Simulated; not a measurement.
# Y2C2I2, PBE: a self-consistent calculation at fixed positions

Program: an electronic-structure code (development build), plane waves with its own PAW datasets. The cell is strained, with displaced atoms. It was generated, and needn't be a real material.

## Input

Lengths are in Å, energies in eV and positions fractional. Keys for the starting density, mixing and convergence are left out.

```yaml
crystal:
  lattice:
    - [0.014857, 3.794045, -0.034137]
    - [3.651479, -1.883238, 0.046401]
    - [0.467114, 0.093895, -10.402434]
  atoms:
    - { symbol: "Y", position: [0.156332, 0.29853, 0.865963] }
    - { symbol: "Y", position: [0.855038, 0.703249, 0.133859] }
    - { symbol: C, position: [0.441979, 0.874874, 0.971377] }
    - { symbol: C, position: [0.565693, 0.137048, 0.035871] }
    - { symbol: I, position: [0.173781, 0.354172, 0.332171] }
    - { symbol: I, position: [0.849012, 0.676238, 0.667309] }
kpoints:
  mp_grid: { grid: [5, 5, 2], shift: [0.5, 0.0, 0.0] }
magnetization:
  spin_polarized: false
scf:
  occupations: { method: fermi_dirac }
  lower_state_search: "off"
hamiltonian:
  pseudopotentials: { kind: paw }
  xc: pbe
basis:
  ecutwfc: 420
```

## Result

- Free energy: -23229.6094 eV per cell, -3871.6016 eV per atom (its zero depends on the PAW datasets)
- Energy extrapolated to zero smearing: -23229.5761 eV per cell
- Valence electrons: 64
- k-points at the start of the run: 26
- Spin: not polarised

Electrons near each atom are the smooth valence density's integral over a sphere (radii in Å: Y 1.40, C 1.06, I 1.40). The spheres may overlap, only waves up to 11 Å⁻¹ are summed, and the values aren't ionic charges.

| Atom | Electrons |
|---|---|
| Y 1 | 8.91 |
| Y 2 | 8.96 |
| C 3 | 4.53 |
| C 4 | 4.54 |
| I 5 | 15.16 |
| I 6 | 15.15 |

Long-wave Fourier components of the smooth valence density, as its integral over the cell times exp(-iG·r), in electrons:

| h k l | d, Å | Re | Im |
|---|---|---|---|
| 0 0 1 | 10.405 | 5.03 | -0.20 |
| 0 0 2 | 5.202 | -9.86 | -0.34 |
| 0 1 0 | 3.656 | -12.5 | 1.09 |
| 0 1 1 | 3.490 | -1.89 | 0.84 |
| 0 0 3 | 3.468 | 17.3 | -0.22 |
| 0 1 -1 | 3.411 | 15.8 | -2.17 |
| 1 0 0 | 3.377 | 13.6 | -0.96 |
| 1 -1 0 | 3.358 | 12.1 | -0.05 |
| 1 0 1 | 3.244 | -14.4 | 1.31 |
| 1 -1 -1 | 3.196 | -14.2 | -0.98 |
| 1 -1 1 | 3.195 | 4.75 | 0.41 |
| 1 0 -1 | 3.181 | 2.79 | -0.66 |
| 0 1 2 | 3.045 | 32.2 | -2.05 |
| 0 1 -2 | 2.941 | -14.1 | 0.98 |

This state isn't known to be the ground state.
